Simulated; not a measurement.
# Ni2Se2, PBE +U: a self-consistent calculation at fixed positions

Program: an electronic-structure code (development build), plane waves with its own PAW datasets. The cell is a known structure type with other elements put in, at an estimated volume. It was generated, and needn't be a real material.

## Input

Lengths are in Å, energies in eV and positions fractional. Keys for the starting density, mixing and convergence are left out.

```yaml
crystal:
  lattice:
    - [5.28232687, 2.64116343, 2.64116343]
    - [2.64116343, 5.28232687, 2.64116343]
    - [2.64116343, 2.64116343, 5.28232687]
  atoms:
    - { symbol: Ni, position: [0.0, 0.0, 0.0], spin: 2.0 }
    - { symbol: Ni, position: [0.5, 0.5, 0.5], spin: -2.0 }
    - { symbol: Se, position: [0.25, 0.25, 0.25] }
    - { symbol: Se, position: [0.75, 0.75, 0.75] }
kpoints:
  mp_grid: { grid: [6, 6, 6], shift: [0.5, 0.5, 0.5] }
magnetization:
  spin_polarized: true
scf:
  occupations: { method: fermi_dirac }
hamiltonian:
  pseudopotentials: { kind: paw }
  xc: pbe
  hubbard:
    projectors: all-electron-ortho-atomic
    sites: [{ species: Ni, l: d, u_eff: 4.05 }]
basis:
  ecutwfc: 420
```

## Result

- Free energy: -22615.1700 eV per cell, -5653.7925 eV per atom (its zero depends on the PAW datasets)
- Energy extrapolated to zero smearing: -22615.1602 eV per cell
- Valence electrons: 68
- k-points at the start of the run: 28
- Spin: collinear
- Total spin moment of the cell: about 0.0 μB

Electrons near each atom are the smooth valence density's integral over a sphere (radii in Å: Ni 1.38, Se 1.40). The spheres may overlap, only waves up to 11 Å⁻¹ are summed, and the values aren't ionic charges. The spin moments are the program's own, from other spheres that don't overlap.

| Atom | Electrons | Spin moment, μB |
|---|---|---|
| Ni 1 | 17.23 | 1.32 |
| Ni 2 | 17.23 | -1.32 |
| Se 3 | 15.09 | 0.00 |
| Se 4 | 15.09 | 0.00 |

Long-wave Fourier components of the smooth valence density, as the integral over the cell of the density times exp(-iG·r), in electrons:

| h k l | d, Å | Re | Im |
|---|---|---|---|
| 0 1 1 | 3.050 | 5.23 | 0.00 |
| 1 0 1 | 3.050 | 5.23 | 0.00 |
| 1 1 0 | 3.050 | 5.23 | 0.00 |
| 2 2 2 | 3.050 | 5.24 | 0.00 |
| 1 1 2 | 2.641 | 45.1 | 0.00 |
| 1 2 1 | 2.641 | 45.1 | 0.00 |
| 2 1 1 | 2.641 | 45.1 | 0.00 |
| 0 1 -1 | 1.868 | 34.3 | 0.00 |
| 1 0 -1 | 1.868 | 34.3 | 0.00 |
| 1 -1 0 | 1.868 | 34.3 | 0.00 |
| 2 3 3 | 1.868 | 34.3 | 0.00 |
| 3 2 3 | 1.868 | 34.3 | 0.00 |
| 3 3 2 | 1.868 | 34.3 | 0.00 |
| 0 0 2 | 1.593 | 4.82 | 0.00 |

This state isn't known to be the ground state.
